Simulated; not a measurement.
# Ga3Nb, PBE with spin-orbit coupling: a self-consistent calculation at fixed positions

Program: an electronic-structure code (development build), plane waves with its own PAW datasets. The cell is strained, with displaced atoms. It was generated, and needn't be a real material.

## Input

Lengths are in Å, energies in eV and positions fractional. Keys for the starting density, mixing and convergence are left out.

```yaml
crystal:
  lattice:
    - [0.016479, 3.823704, -0.01678]
    - [3.812453, 0.016479, 0.024061]
    - [1.886723, 1.93944, -4.375748]
  atoms:
    - { symbol: Ga, position: [0.518146, 0.51088, 0.011559] }
    - { symbol: Nb, position: [0.022393, 0.983456, 0.009162], spin: 1, spin_axis: [0.36673, 0.37698, -0.85053] }
    - { symbol: Ga, position: [0.738869, 0.296712, 0.489829] }
    - { symbol: Ga, position: [0.28276, 0.749001, 0.511567] }
kpoints:
  mp_grid: { grid: [5, 5, 4], shift: [0.5, 0.0, 0.0] }
magnetization:
  noncollinear: true
  spin_orbit: true
scf:
  occupations: { method: fermi_dirac }
hamiltonian:
  pseudopotentials: { kind: paw_fr }
  xc: pbe
basis:
  ecutwfc: 420
```

## Result

- Free energy: -15903.5360 eV per cell, -3975.8840 eV per atom (its zero depends on the PAW datasets)
- Energy extrapolated to zero smearing: -15903.5229 eV per cell
- Valence electrons: 52
- k-points at the start of the run: 100
- Spin: spinor wavefunctions, with every site's spin moment under 0.01 μB

Electrons near each atom are the smooth valence density's integral over a sphere (radii in Å: Ga 1.40, Nb 1.40). The spheres may overlap, only waves up to 11 Å⁻¹ are summed, and the values aren't ionic charges.

| Atom | Electrons |
|---|---|
| Ga 1 | 12.25 |
| Nb 2 | 11.43 |
| Ga 3 | 12.21 |
| Ga 4 | 12.20 |

Long-wave Fourier components of the smooth valence density, as its integral over the cell times exp(-iG·r), in electrons:

| h k l | d, Å | Re | Im |
|---|---|---|---|
| 0 0 1 | 4.379 | -1.37 | -1.22 |
| 1 0 1 | 3.516 | 2.20 | -0.05 |
| 0 1 0 | 3.512 | -4.77 | 1.96 |
| 1 0 0 | 3.493 | -4.57 | 0.18 |
| 0 1 1 | 3.479 | -0.20 | 1.53 |
| 1 1 1 | 2.711 | -2.44 | 0.95 |
| 1 -1 0 | 2.688 | -2.02 | -3.09 |
| 0 1 -1 | 2.332 | 0.26 | 0.27 |
| 1 0 2 | 2.330 | -7.14 | 1.11 |
| 1 0 -1 | 2.310 | -1.98 | -0.12 |
| 1 1 0 | 2.308 | 27.3 | -4.80 |
| 1 -1 1 | 2.307 | 26.5 | -1.28 |
| 0 1 2 | 2.304 | -3.09 | 1.62 |
| 1 1 2 | 2.303 | 26.8 | -6.52 |

This state isn't known to be the ground state.
